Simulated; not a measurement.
# Te6Ag4Se2, a composed functional: a self-consistent calculation at fixed positions

Program: an electronic-structure code (development build), plane waves with its own PAW datasets. The cell is a known structure type with other elements put in, then strained and with its atoms displaced. It was generated, and needn't be a real material.

## Input

Lengths are in Å, energies in eV and positions fractional. Keys for the starting density, mixing and convergence are left out.

```yaml
crystal:
  lattice:
    - [8.567738, -0.004302, -0.002631]
    - [-0.002016, 4.017012, -0.002313]
    - [-3.793443, -0.003645, 9.640334]
  atoms:
    - { symbol: Te, position: [0.09674, 0.768352, 0.860998] }
    - { symbol: Te, position: [0.924968, 0.249973, 0.151511] }
    - { symbol: Ag, position: [0.729952, 0.263814, 0.708657] }
    - { symbol: Ag, position: [0.265332, 0.717248, 0.300559] }
    - { symbol: Te, position: [0.448081, 0.259885, 0.12407] }
    - { symbol: Te, position: [0.52662, 0.715431, 0.874975] }
    - { symbol: Se, position: [0.712675, 0.765558, 0.164018] }
    - { symbol: Se, position: [0.305587, 0.208254, 0.814403] }
    - { symbol: Te, position: [0.748188, 0.734422, 0.450982] }
    - { symbol: Te, position: [0.266773, 0.298709, 0.56006] }
    - { symbol: Ag, position: [0.070378, 0.80095, 0.606602] }
    - { symbol: Ag, position: [0.929894, 0.233888, 0.400855] }
kpoints:
  mp_grid: { grid: [3, 5, 2], shift: [0.0, 0.0, 0.0] }
magnetization:
  spin_polarized: false
scf:
  occupations: { method: gaussian, width: 0.1181 }
  lower_state_search: "off"
hamiltonian:
  pseudopotentials: { kind: paw }
  xc: { exchange: { rpw86: 0.41, pbe: 0.59 }, correlation: vwn5 }
basis:
  ecutwfc: 420
```

## Result

- Free energy: -84055.5657 eV per cell, -7004.6305 eV per atom (its zero depends on the PAW datasets)
- Energy extrapolated to zero smearing: -84055.5588 eV per cell
- Valence electrons: 204
- k-points at the start of the run: 16
- Spin: not polarised

Electrons near each atom are the smooth valence density's integral over a sphere (radii in Å: Te 1.40, Ag 1.40, Se 1.40). The spheres may overlap, only waves up to 11 Å⁻¹ are summed, and the values aren't ionic charges.

| Atom | Electrons |
|---|---|
| Te 1 | 14.16 |
| Te 2 | 14.16 |
| Ag 3 | 17.78 |
| Ag 4 | 17.81 |
| Te 5 | 14.05 |
| Te 6 | 14.14 |
| Se 7 | 14.94 |
| Se 8 | 15.13 |
| Te 9 | 14.18 |
| Te 10 | 14.24 |
| Ag 11 | 18.35 |
| Ag 12 | 18.34 |

Long-wave Fourier components of the smooth valence density, as its integral over the cell times exp(-iG·r), in electrons:

| h k l | d, Å | Re | Im |
|---|---|---|---|
| 0 0 1 | 9.639 | -14.1 | 2.22 |
| 1 0 0 | 7.972 | 14.7 | -3.47 |
| 1 0 -1 | 7.678 | -48.4 | 3.15 |
| 1 0 1 | 5.268 | -13.6 | -4.27 |
| 1 0 -2 | 5.018 | -6.51 | 3.58 |
| 0 0 2 | 4.820 | -20.2 | -1.87 |
| 2 0 -1 | 4.278 | -4.54 | -0.36 |
| 0 1 0 | 4.017 | -0.13 | -0.41 |
| 2 0 0 | 3.986 | -22.8 | 5.38 |
| 2 0 -2 | 3.839 | 25.1 | -1.91 |
| 0 1 -1 | 3.709 | -4.82 | -2.76 |
| 0 1 1 | 3.706 | 7.08 | 5.82 |
| 1 -1 0 | 3.589 | 6.86 | -1.07 |
| 1 1 0 | 3.585 | 10.6 | 0.91 |

This state isn't known to be the ground state.
